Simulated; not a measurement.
# H3IS, HSE06: a self-consistent calculation at fixed positions

Program: an electronic-structure code (development build), plane waves with its own PAW datasets. The cell is a known structure type with other elements put in, at an estimated volume. It was generated, and needn't be a real material.

## Input

Lengths are in Å, energies in eV and positions fractional. Keys for the starting density, mixing and convergence are left out.

```yaml
crystal:
  lattice:
    - [4.270975, 0.0, 0.0]
    - [0.0, 4.270975, 0.0]
    - [0.0, 0.0, 4.270975]
  atoms:
    - { symbol: H, position: [0.515, 0.399, 0.016] }
    - { symbol: H, position: [0.016, 0.515, 0.399] }
    - { symbol: H, position: [0.399, 0.016, 0.515] }
    - { symbol: I, position: [0.0, 0.0, 0.0] }
    - { symbol: S, position: [0.536, 0.536, 0.536] }
kpoints:
  mp_grid: { grid: [3, 3, 3], shift: [0, 0, 0] }
magnetization:
  spin_polarized: false
scf:
  occupations: { method: gaussian, width: 0.0128 }
hamiltonian:
  pseudopotentials: { kind: paw }
  xc: hse06
basis:
  ecutwfc: 420
```

## Result

The hybrid ran on the mesh above. Its free energy and density were then corrected to a 4×4×4 mesh, by adding the change that a PBE run showed between the two meshes.

- Free energy: -8461.9540 eV per cell, -1692.3908 eV per atom (its zero depends on the PAW datasets)
- Valence electrons: 26
- k-points at the start of the run: 6
- Spin: not polarised

Electrons near each atom are the smooth valence density's integral over a sphere (radii in Å: H 0.66, I 1.40, S 1.32). The spheres may overlap, only waves up to 11 Å⁻¹ are summed, and the values aren't ionic charges.

| Atom | Electrons |
|---|---|
| H 1 | 0.39 |
| H 2 | 0.39 |
| H 3 | 0.39 |
| I 4 | 14.98 |
| S 5 | 4.90 |

Long-wave Fourier components of the smooth valence density, as its integral over the cell times exp(-iG·r), in electrons:

| h k l | d, Å | Re | Im |
|---|---|---|---|
| 0 0 1 | 4.271 | 8.48 | 0.45 |
| 0 1 0 | 4.271 | 8.48 | 0.45 |
| 1 0 0 | 4.271 | 8.48 | 0.45 |
| 0 1 1 | 3.020 | 11.9 | -1.02 |
| 0 1 -1 | 3.020 | 12.1 | -0.72 |
| 1 0 1 | 3.020 | 11.9 | -1.02 |
| 1 0 -1 | 3.020 | 12.1 | 0.72 |
| 1 1 0 | 3.020 | 11.9 | -1.02 |
| 1 -1 0 | 3.020 | 12.1 | -0.72 |
| 1 1 1 | 2.466 | 8.14 | 1.56 |
| 1 1 -1 | 2.466 | 7.64 | 0.57 |
| 1 -1 1 | 2.466 | 7.64 | 0.57 |
| 1 -1 -1 | 2.466 | 7.64 | -0.57 |
| 0 0 2 | 2.135 | 8.65 | -0.20 |

This state isn't known to be the ground state.
